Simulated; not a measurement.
# La2, PBE: a self-consistent calculation at fixed positions

Program: an electronic-structure code (development build), plane waves with its own PAW datasets. The cell matches entry 9010986 of the Crystallography Open Database, at 1.006 times its volume per atom.

## Input

Lengths are in Å, energies in eV and positions fractional. Keys for the starting density, mixing and convergence are left out.

```yaml
crystal:
  lattice:
    - [3.77765902, 0.0, 0.0]
    - [-1.88882951, 3.27155291, 0.0]
    - [0.0, 0.0, 12.18370186]
  atoms:
    - { symbol: La, position: [0.33333, 0.66667, 0.25] }
    - { symbol: La, position: [0.66666, 0.33333, 0.75] }
kpoints:
  mp_grid: { grid: [6, 6, 2], shift: [0.0, 0.0, 0.0] }
magnetization:
  spin_polarized: false
scf:
  occupations: { method: gaussian, width: 0.0197 }
  lower_state_search: "off"
hamiltonian:
  pseudopotentials: { kind: paw }
  xc: pbe
basis:
  ecutwfc: 420
```

## Result

- Free energy: -12497.7776 eV per cell, -6248.8888 eV per atom (its zero depends on the PAW datasets)
- Energy extrapolated to zero smearing: -12497.7768 eV per cell
- Valence electrons: 22
- k-points at the start of the run: 14
- Spin: not polarised

Electrons near each atom are the smooth valence density's integral over a sphere (radii in Å: La 1.40). The spheres may overlap, only waves up to 11 Å⁻¹ are summed, and the values aren't ionic charges.

| Atom | Electrons |
|---|---|
| La 1 | 8.17 |
| La 2 | 8.17 |

Long-wave Fourier components of the smooth valence density, as its integral over the cell times exp(-iG·r), in electrons:

| h k l | d, Å | Re | Im |
|---|---|---|---|
| 0 0 2 | 6.092 | -16.6 | 0.00 |
| 0 1 0 | 3.272 | -4.33 | 0.00 |
| 1 0 0 | 3.272 | -4.33 | 0.00 |
| 1 -1 0 | 3.272 | -4.33 | 0.00 |
| 0 1 1 | 3.160 | 7.22 | 0.00 |
| 0 1 -1 | 3.160 | -7.22 | 0.00 |
| 1 0 1 | 3.160 | -7.22 | 0.00 |
| 1 0 -1 | 3.160 | 7.22 | 0.00 |
| 1 -1 1 | 3.160 | 7.22 | 0.00 |
| 1 -1 -1 | 3.160 | -7.22 | 0.00 |
| 0 0 4 | 3.046 | 8.67 | 0.00 |
| 0 1 2 | 2.882 | 3.69 | 0.00 |
| 0 1 -2 | 2.882 | 3.69 | 0.00 |
| 1 0 2 | 2.882 | 3.69 | 0.00 |

This state isn't known to be the ground state.
